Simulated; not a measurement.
# Bi2Ti2Ba, HSE06: a self-consistent calculation at fixed positions

Program: an electronic-structure code (development build), plane waves with its own PAW datasets. The cell is a known structure type with other elements put in, at an estimated volume. It was generated, and needn't be a real material.

## Input

Lengths are in Å, energies in eV and positions fractional. Keys for the starting density, mixing and convergence are left out.

```yaml
crystal:
  lattice:
    - [2.412896, 4.179256, 0.0]
    - [-2.412896, 4.179256, 0.0]
    - [0.0, 0.0, 8.162143]
  atoms:
    - { symbol: Bi, position: [0.3333, 0.3334, 0.2641] }
    - { symbol: Bi, position: [0.6667, 0.6666, 0.7359] }
    - { symbol: Ti, position: [0.3333, 0.3334, 0.6274], spin: 1.0 }
    - { symbol: Ti, position: [0.6667, 0.6666, 0.3726], spin: -1.0 }
    - { symbol: Ba, position: [0.0, 0.0, 0.0] }
kpoints:
  mp_grid: { grid: [4, 4, 3], shift: [0, 0, 0] }
magnetization:
  spin_polarized: true
scf:
  occupations: { method: fermi_dirac, width: 0.0369 }
hamiltonian:
  pseudopotentials: { kind: paw }
  xc: hse06
basis:
  ecutwfc: 420
```

## Result

- Free energy: -35755.2464 eV per cell, -7151.0493 eV per atom (its zero depends on the PAW datasets)
- Energy extrapolated to zero smearing: -35755.2464 eV per cell
- Valence electrons: 64
- k-points at the start of the run: 17
- Spin: collinear
- Total spin moment of the cell: about 0.0 μB

Electrons near each atom are the smooth valence density's integral over a sphere (radii in Å: Bi 1.40, Ti 1.40, Ba 1.40). The spheres may overlap, only waves up to 11 Å⁻¹ are summed, and the values aren't ionic charges. The spin moments are the program's own, from other spheres that don't overlap.

| Atom | Electrons | Spin moment, μB |
|---|---|---|
| Bi 1 | 13.11 | 0.02 |
| Bi 2 | 13.11 | -0.02 |
| Ti 3 | 10.58 | 1.54 |
| Ti 4 | 10.58 | -1.54 |
| Ba 5 | 7.36 | 0.00 |

Long-wave Fourier components of the smooth valence density, as its integral over the cell times exp(-iG·r), in electrons:

| h k l | d, Å | Re | Im |
|---|---|---|---|
| 0 0 1 | 8.162 | -9.39 | 0.00 |
| 0 1 0 | 4.179 | -14.2 | 0.00 |
| 1 1 0 | 4.179 | -14.2 | 0.00 |
| 1 0 0 | 4.179 | -14.2 | 0.00 |
| 0 0 2 | 4.081 | -15.9 | 0.00 |
| 0 1 1 | 3.720 | 5.06 | 0.00 |
| 0 1 -1 | 3.720 | 17.9 | 0.00 |
| 1 0 1 | 3.720 | 5.05 | 0.00 |
| 1 0 -1 | 3.720 | 17.9 | 0.00 |
| 1 1 1 | 3.720 | 17.9 | 0.00 |
| 1 1 -1 | 3.720 | 5.05 | 0.00 |
| 0 1 2 | 2.920 | 0.94 | 0.00 |
| 0 1 -2 | 2.920 | 21.0 | 0.00 |
| 1 1 2 | 2.920 | 21.0 | 0.00 |

This state isn't known to be the ground state.
